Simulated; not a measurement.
# Na15Cl16, PBE: a self-consistent calculation at fixed positions

Program: an electronic-structure code (development build), plane waves with its own PAW datasets. The cell is a crystal's, with a point defect. It was generated, and needn't be a real material.

## Input

Lengths are in Å, energies in eV and positions fractional. Keys for the starting density, mixing and convergence are left out.

```yaml
crystal:
  lattice:
    - [-5.67535419, 5.67535419, 5.67535419]
    - [5.67535419, -5.67535419, 5.67535419]
    - [5.67535419, 5.67535419, -5.67535419]
  atoms:
    - { symbol: Na, position: [0.0, 0.25, 0.75] }
    - { symbol: Na, position: [0.0, 0.5, 0.5] }
    - { symbol: Na, position: [0.0, 0.75, 0.25] }
    - { symbol: Na, position: [0.25, 0.0, 0.75] }
    - { symbol: Na, position: [0.25, 0.25, 0.5] }
    - { symbol: Na, position: [0.25, 0.5, 0.25] }
    - { symbol: Na, position: [0.25, 0.75, 0.0] }
    - { symbol: Na, position: [0.5, 0.0, 0.5] }
    - { symbol: Na, position: [0.5, 0.25, 0.25] }
    - { symbol: Na, position: [0.5, 0.5, 0.0] }
    - { symbol: Na, position: [0.5, 0.75, 0.75] }
    - { symbol: Na, position: [0.75, 0.0, 0.25] }
    - { symbol: Na, position: [0.75, 0.25, 0.0] }
    - { symbol: Na, position: [0.75, 0.5, 0.75] }
    - { symbol: Na, position: [0.75, 0.75, 0.5] }
    - { symbol: Cl, position: [0.5, 0.5, 0.5] }
    - { symbol: Cl, position: [0.5, 0.75, 0.25] }
    - { symbol: Cl, position: [0.5, 0.0, 0.0] }
    - { symbol: Cl, position: [0.5, 0.25, 0.75] }
    - { symbol: Cl, position: [0.75, 0.5, 0.25] }
    - { symbol: Cl, position: [0.75, 0.75, 0.0], spin: 0.1667 }
    - { symbol: Cl, position: [0.75, 0.0, 0.75], spin: 0.1667 }
    - { symbol: Cl, position: [0.75, 0.25, 0.5] }
    - { symbol: Cl, position: [0.0, 0.5, 0.0] }
    - { symbol: Cl, position: [0.0, 0.75, 0.75], spin: 0.1667 }
    - { symbol: Cl, position: [0.0, 0.0, 0.5] }
    - { symbol: Cl, position: [0.0, 0.25, 0.25], spin: 0.1667 }
    - { symbol: Cl, position: [0.25, 0.5, 0.75] }
    - { symbol: Cl, position: [0.25, 0.75, 0.5] }
    - { symbol: Cl, position: [0.25, 0.0, 0.25], spin: 0.1667 }
    - { symbol: Cl, position: [0.25, 0.25, 0.0], spin: 0.1667 }
kpoints:
  mp_grid: { grid: [3, 3, 3], shift: [0.0, 0.0, 0.0] }
magnetization:
  spin_polarized: true
scf:
  occupations: { method: fermi_dirac, width: 0.0513 }
hamiltonian:
  pseudopotentials: { kind: paw }
  xc: pbe
basis:
  ecutwfc: 420
```

## Result

- Free energy: -39621.5466 eV per cell, -1278.1144 eV per atom (its zero depends on the PAW datasets)
- Energy extrapolated to zero smearing: -39621.4677 eV per cell
- Valence electrons: 247
- k-points at the start of the run: 4
- Spin: collinear

Electrons near each atom are the smooth valence density's integral over a sphere (radii in Å: Na 1.40, Cl 1.28). The spheres may overlap, only waves up to 11 Å⁻¹ are summed, and the values aren't ionic charges. The spin moments are the program's own, from other spheres that don't overlap.

| Atom | Electrons | Spin moment, μB |
|---|---|---|
| Na 1 | 8.24 | 0.00 |
| Na 2 | 8.25 | 0.00 |
| Na 3 | 8.24 | 0.00 |
| Na 4 | 8.24 | 0.00 |
| Na 5 | 8.24 | 0.00 |
| Na 6 | 8.24 | 0.00 |
| Na 7 | 8.24 | 0.00 |
| Na 8 | 8.25 | 0.00 |
| Na 9 | 8.24 | 0.00 |
| Na 10 | 8.25 | 0.00 |
| Na 11 | 8.24 | 0.00 |
| Na 12 | 8.24 | 0.00 |
| Na 13 | 8.24 | 0.00 |
| Na 14 | 8.24 | 0.00 |
| Na 15 | 8.24 | 0.00 |
| Cl 16 | 6.24 | 0.00 |
| Cl 17 | 6.24 | 0.00 |
| Cl 18 | 6.24 | 0.00 |
| Cl 19 | 6.24 | 0.00 |
| Cl 20 | 6.24 | 0.00 |
| Cl 21 | 6.19 | 0.02 |
| Cl 22 | 6.19 | 0.02 |
| Cl 23 | 6.24 | 0.00 |
| Cl 24 | 6.24 | 0.00 |
| Cl 25 | 6.19 | 0.02 |
| Cl 26 | 6.24 | 0.00 |
| Cl 27 | 6.19 | 0.02 |
| Cl 28 | 6.24 | 0.00 |
| Cl 29 | 6.24 | 0.00 |
| Cl 30 | 6.19 | 0.02 |
| Cl 31 | 6.19 | 0.02 |

Long-wave Fourier components of the smooth valence density, as its integral over the cell times exp(-iG·r), in electrons:

| h k l | d, Å | Re | Im |
|---|---|---|---|
| 0 0 1 | 8.026 | -8.32 | 0.00 |
| 0 1 0 | 8.026 | -8.32 | 0.00 |
| 0 1 -1 | 8.026 | -8.32 | 0.00 |
| 1 0 0 | 8.026 | -8.32 | 0.00 |
| 1 0 -1 | 8.026 | -8.32 | 0.00 |
| 1 -1 0 | 8.026 | -8.32 | 0.00 |
| 1 1 -1 | 5.675 | -7.89 | 0.00 |
| 1 -1 1 | 5.675 | -7.89 | 0.00 |
| 1 -1 -1 | 5.675 | -7.89 | 0.00 |
| 0 1 1 | 4.634 | -7.58 | 0.00 |
| 0 1 -2 | 4.634 | -7.58 | 0.00 |
| 0 2 -1 | 4.634 | -7.58 | 0.00 |
| 1 0 1 | 4.634 | -7.58 | 0.00 |
| 1 1 0 | 4.634 | -7.58 | 0.00 |

This state isn't known to be the ground state.
